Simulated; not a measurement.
# Os2B4H, PBEsol with spin-orbit coupling: a self-consistent calculation at fixed positions

Program: an electronic-structure code (development build), plane waves with its own PAW datasets. The cell is a crystal's, with a point defect. It was generated, and needn't be a real material. It carries a charge of +1 e.

## Input

Lengths are in Å, energies in eV and positions fractional. Keys for the starting density, mixing and convergence are left out.

```yaml
crystal:
  lattice:
    - [5.00362, 0.12518, 0.068037]
    - [0.076754, 3.047356, -0.053477]
    - [0.059206, -0.075895, 4.072657]
  atoms:
    - { symbol: Os, position: [0.003236, 0.996265, 0.149008], spin: 2, spin_axis: [0.01453, -0.01863, 0.99972] }
    - { symbol: Os, position: [0.507596, 0.530669, 0.849022], spin: 2, spin_axis: [0.01453, -0.01863, 0.99972] }
    - { symbol: B, position: [0.815605, 0.013566, 0.62608] }
    - { symbol: B, position: [0.201175, 0.992809, 0.627687] }
    - { symbol: B, position: [0.328703, 0.489624, 0.352324] }
    - { symbol: B, position: [0.714086, 0.514558, 0.374197] }
    - { symbol: H, position: [0.542518, 0.07554, 0.391384] }
kpoints:
  mp_grid: { grid: [4, 6, 5], shift: [0.0, 0.5, 0.0] }
magnetization:
  noncollinear: true
  spin_orbit: true
scf:
  occupations: { method: fermi_dirac }
hamiltonian:
  pseudopotentials: { kind: paw_fr }
  xc: pbesol
total_charge: 1
basis:
  ecutwfc: 420
```

## Result

- Free energy: -23200.0508 eV per cell, -3314.2930 eV per atom (its zero depends on the PAW datasets)
- Energy extrapolated to zero smearing: -23200.0149 eV per cell
- Valence electrons: 44
- k-points at the start of the run: 120
- Spin: spinor wavefunctions, with every site's spin moment under 0.01 μB

Electrons near each atom are the smooth valence density's integral over a sphere (radii in Å: Os 1.40, B 1.15, H 0.66). The spheres may overlap, only waves up to 11 Å⁻¹ are summed, and the values aren't ionic charges.

| Atom | Electrons |
|---|---|
| Os 1 | 14.89 |
| Os 2 | 14.91 |
| B 3 | 3.10 |
| B 4 | 2.93 |
| B 5 | 3.01 |
| B 6 | 3.16 |
| H 7 | 0.55 |

Long-wave Fourier components of the smooth valence density, as the integral over the cell of the density times exp(-iG·r), in electrons:

| h k l | d, Å | Re | Im |
|---|---|---|---|
| 1 0 0 | 4.997 | -0.71 | 0.69 |
| 0 0 1 | 4.069 | 7.79 | -0.51 |
| 1 0 1 | 3.202 | 0.04 | -13.9 |
| 1 0 -1 | 3.111 | 0.83 | 13.1 |
| 0 1 0 | 3.043 | 0.64 | 1.70 |
| 1 1 0 | 2.660 | 16.6 | -1.67 |
| 1 -1 0 | 2.542 | 15.6 | 0.54 |
| 2 0 0 | 2.499 | 12.1 | -0.66 |
| 0 1 -1 | 2.482 | 0.86 | 10.2 |
| 0 1 1 | 2.395 | -1.29 | -7.80 |
| 1 1 -1 | 2.244 | 5.19 | -1.09 |
| 1 1 1 | 2.209 | 7.86 | -0.72 |
| 1 -1 1 | 2.202 | 5.62 | 0.56 |
| 2 0 1 | 2.158 | 8.02 | -0.63 |

This state isn't known to be the ground state.
